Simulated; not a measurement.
# O4Mn2Ag2, r2SCAN +U: a self-consistent calculation at fixed positions

Program: an electronic-structure code (development build), plane waves with its own PAW datasets. The cell is a known structure type with other elements put in, at an estimated volume. It was generated, and needn't be a real material.

## Input

Lengths are in Å, energies in eV and positions fractional. Keys for the starting density, mixing and convergence are left out.

```yaml
crystal:
  lattice:
    - [5.9475825, 0.0, 0.0]
    - [0.0, 2.84537318, 0.0]
    - [-1.91495368, 0.0, 5.8567223]
  atoms:
    - { symbol: O, position: [0.2969, 0.504, 0.3561] }
    - { symbol: O, position: [0.7031, 0.004, 0.1439] }
    - { symbol: O, position: [0.7031, 0.496, 0.6439] }
    - { symbol: O, position: [0.2969, 0.996, 0.8561] }
    - { symbol: Mn, position: [0.5, 0.0, 0.5] }
    - { symbol: Mn, position: [0.5, 0.5, 0.0] }
    - { symbol: Ag, position: [0.0, 0.0, 0.0] }
    - { symbol: Ag, position: [0.0, 0.5, 0.5] }
kpoints:
  mp_grid: { grid: [3, 6, 3], shift: [0.5, 0.0, 0.0] }
magnetization:
  spin_polarized: true
scf:
  occupations: { method: gaussian, width: 0.0138 }
hamiltonian:
  pseudopotentials: { kind: paw }
  xc: r2scan
  hubbard:
    projectors: all-electron-ortho-atomic
    sites: [{ species: Mn, l: d, u_eff: 1.08 }]
basis:
  ecutwfc: 500
```

## Result

- Free energy: -25289.2352 eV per cell, -3161.1544 eV per atom (its zero depends on the PAW datasets)
- Energy extrapolated to zero smearing: -25289.2352 eV per cell
- Valence electrons: 92
- k-points at the start of the run: 28 (the crystal's symmetry wasn't imposed)
- Spin: collinear
- Total spin moment of the cell: about 0.0 μB

Electrons near each atom are the smooth valence density's integral over a sphere (radii in Å: O 0.95, Mn 1.40, Ag 1.40). The spheres may overlap, only waves up to 11 Å⁻¹ are summed, and the values aren't ionic charges. The spin moments are the program's own, from other spheres that don't overlap.

| Atom | Electrons | Spin moment, μB |
|---|---|---|
| O 1 | 5.73 | 0.01 |
| O 2 | 5.73 | -0.01 |
| O 3 | 5.73 | 0.01 |
| O 4 | 5.73 | -0.01 |
| Mn 5 | 15.12 | -3.25 |
| Mn 6 | 15.12 | 3.25 |
| Ag 7 | 18.00 | 0.02 |
| Ag 8 | 18.00 | -0.02 |

Long-wave Fourier components of the smooth valence density, as its integral over the cell times exp(-iG·r), in electrons:

| h k l | d, Å | Re | Im |
|---|---|---|---|
| 1 0 0 | 5.653 | 0.74 | 0.00 |
| 1 0 -2 | 3.010 | -10.6 | 0.00 |
| 0 0 2 | 2.928 | 40.9 | 0.00 |
| 2 0 0 | 2.826 | 29.6 | 0.00 |
| 0 1 1 | 2.559 | 13.7 | 0.00 |
| 0 1 -1 | 2.559 | 13.7 | 0.00 |
| 1 1 0 | 2.542 | 0.39 | 0.00 |
| 1 -1 0 | 2.542 | -0.39 | 0.00 |
| 1 1 -1 | 2.460 | 25.0 | 0.00 |
| 1 -1 -1 | 2.460 | 25.0 | 0.00 |
| 2 0 -2 | 2.449 | 50.9 | 0.00 |
| 1 0 2 | 2.322 | 17.5 | 0.00 |
| 1 1 1 | 2.221 | 43.7 | 0.00 |
| 1 -1 1 | 2.221 | 43.7 | 0.00 |

This state isn't known to be the ground state.
